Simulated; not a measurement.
# La2CuGa4, PBEsol: a self-consistent calculation at fixed positions

Program: an electronic-structure code (development build), plane waves with its own PAW datasets. The cell is a known structure type with other elements put in, at an estimated volume. It was generated, and needn't be a real material.

## Input

Lengths are in Å, energies in eV and positions fractional. Keys for the starting density, mixing and convergence are left out.

```yaml
crystal:
  lattice:
    - [0.0, 4.591562, 0.0]
    - [4.591562, 0.0, 0.0]
    - [2.295781, 2.295781, -7.144946]
  atoms:
    - { symbol: La, position: [0.351, 0.351, 0.298] }
    - { symbol: La, position: [0.649, 0.649, 0.702] }
    - { symbol: Cu, position: [0.0, 0.0, 0.0] }
    - { symbol: Ga, position: [0.5, 0.0, 0.0] }
    - { symbol: Ga, position: [0.0, 0.5, 0.0] }
    - { symbol: Ga, position: [0.75, 0.25, 0.5] }
    - { symbol: Ga, position: [0.25, 0.75, 0.5] }
kpoints:
  mp_grid: { grid: [4, 4, 3], shift: [0.0, 0.0, 0.0] }
magnetization:
  spin_polarized: false
scf:
  occupations: { method: fermi_dirac }
  lower_state_search: "off"
hamiltonian:
  pseudopotentials: { kind: paw }
  xc: pbesol
basis:
  ecutwfc: 420
```

## Result

- Free energy: -33883.5481 eV per cell, -4840.5069 eV per atom (its zero depends on the PAW datasets)
- Energy extrapolated to zero smearing: -33883.4965 eV per cell
- Valence electrons: 93
- k-points at the start of the run: 17
- Spin: not polarised

Electrons near each atom are the smooth valence density's integral over a sphere (radii in Å: La 1.40, Cu 1.40, Ga 1.40). The spheres may overlap, only waves up to 11 Å⁻¹ are summed, and the values aren't ionic charges.

| Atom | Electrons |
|---|---|
| La 1 | 8.52 |
| La 2 | 8.52 |
| Cu 3 | 18.74 |
| Ga 4 | 12.13 |
| Ga 5 | 12.13 |
| Ga 6 | 12.25 |
| Ga 7 | 12.25 |

Long-wave Fourier components of the smooth valence density, as its integral over the cell times exp(-iG·r), in electrons:

| h k l | d, Å | Re | Im |
|---|---|---|---|
| 0 0 1 | 7.145 | 12.6 | 0.00 |
| 0 1 0 | 4.371 | 8.87 | 0.00 |
| 0 1 1 | 4.371 | 8.86 | 0.00 |
| 1 0 0 | 4.371 | 8.87 | 0.00 |
| 1 0 1 | 4.371 | 8.86 | 0.00 |
| 0 0 2 | 3.572 | 46.6 | 0.00 |
| 0 1 2 | 3.306 | 23.9 | 0.00 |
| 0 1 -1 | 3.306 | 23.9 | 0.00 |
| 1 0 2 | 3.306 | 23.9 | 0.00 |
| 1 0 -1 | 3.306 | 23.9 | 0.00 |
| 1 1 1 | 3.247 | -13.6 | 0.00 |
| 1 -1 0 | 3.247 | -13.6 | 0.00 |
| 1 1 0 | 2.956 | 12.1 | 0.00 |
| 1 1 2 | 2.956 | 12.1 | 0.00 |

This state isn't known to be the ground state.
